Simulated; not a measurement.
# Re2Sc2O4, r2SCAN with spin-orbit coupling: a self-consistent calculation at fixed positions

Program: an electronic-structure code (development build), plane waves with its own PAW datasets. The cell is a known structure type with other elements put in, at an estimated volume. It was generated, and needn't be a real material.

## Input

Lengths are in Å, energies in eV and positions fractional. Keys for the starting density, mixing and convergence are left out.

```yaml
crystal:
  lattice:
    - [1.565, 2.710658, 0.0]
    - [-1.565, 2.710658, 0.0]
    - [0.0, 0.0, 11.931998]
  atoms:
    - { symbol: Re, position: [0.3333, 0.3334, 0.25], spin: 2, spin_axis: [-0.10283, -0.67373, -0.73178] }
    - { symbol: Re, position: [0.6666, 0.6667, 0.75], spin: 2, spin_axis: [-0.10283, -0.67373, -0.73178] }
    - { symbol: Sc, position: [0.0, 0.0, 0.0] }
    - { symbol: Sc, position: [0.0, 0.0, 0.5] }
    - { symbol: O, position: [0.3333, 0.3334, 0.0808] }
    - { symbol: O, position: [0.6666, 0.6667, 0.5808] }
    - { symbol: O, position: [0.3333, 0.3334, 0.4192] }
    - { symbol: O, position: [0.6667, 0.6667, 0.9192] }
kpoints:
  mp_grid: { grid: [7, 7, 2], shift: [0.0, 0.0, 0.5] }
magnetization:
  noncollinear: true
  spin_orbit: true
scf:
  occupations: { method: fermi_dirac, width: 0.0308 }
hamiltonian:
  pseudopotentials: { kind: paw_fr }
  xc: r2scan
total_charge: 1
basis:
  ecutwfc: 500
```

## Result

- Free energy: -28286.8537 eV per cell, -3535.8567 eV per atom (its zero depends on the PAW datasets)
- Energy extrapolated to zero smearing: -28286.8484 eV per cell
- Valence electrons: 75
- k-points at the start of the run: 98
- Spin: spinor wavefunctions
- Total spin moment of the cell: about (-0.4, -2.6, -2.7) μB

Electrons near each atom are the smooth valence density's integral over a sphere (radii in Å: Re 1.40, Sc 1.40, O 0.95). The spheres may overlap, only waves up to 11 Å⁻¹ are summed, and the values aren't ionic charges. The spin moments are the program's own, under a smooth weight round each atom that overlaps its neighbours', so an atom can show some of a neighbour's spin and they needn't add up to the total.

| Atom | Electrons | Spin moment (x, y, z), μB |
|---|---|---|
| Re 1 | 13.28 | -0.12, -0.80, -0.85 |
| Re 2 | 13.28 | -0.12, -0.80, -0.85 |
| Sc 3 | 10.28 | -0.01, -0.05, -0.05 |
| Sc 4 | 10.28 | -0.01, -0.05, -0.05 |
| O 5 | 5.84 | -0.02, -0.14, -0.15 |
| O 6 | 5.84 | -0.02, -0.14, -0.15 |
| O 7 | 5.84 | -0.02, -0.14, -0.15 |
| O 8 | 5.84 | -0.02, -0.14, -0.15 |

Long-wave Fourier components of the smooth valence density, as its integral over the cell times exp(-iG·r), in electrons:

| h k l | d, Å | Re | Im |
|---|---|---|---|
| 0 0 2 | 5.966 | 4.99 | 0.00 |
| 0 0 4 | 2.983 | 21.2 | 0.00 |
| 1 0 0 | 2.711 | -4.07 | 0.00 |
| 0 1 0 | 2.711 | -4.07 | 0.00 |
| 1 1 0 | 2.711 | -4.07 | 0.00 |
| 1 0 1 | 2.643 | -18.9 | 0.00 |
| 1 0 -1 | 2.643 | 18.9 | 0.01 |
| 0 1 1 | 2.643 | -18.9 | 0.01 |
| 0 1 -1 | 2.643 | 18.9 | -0.01 |
| 1 1 1 | 2.643 | 18.9 | 0.00 |
| 1 1 -1 | 2.643 | -18.9 | 0.00 |
| 0 1 2 | 2.468 | 12.7 | 0.00 |
| 0 1 -2 | 2.468 | 12.7 | 0.00 |
| 1 0 2 | 2.468 | 12.7 | 0.00 |

This state isn't known to be the ground state.
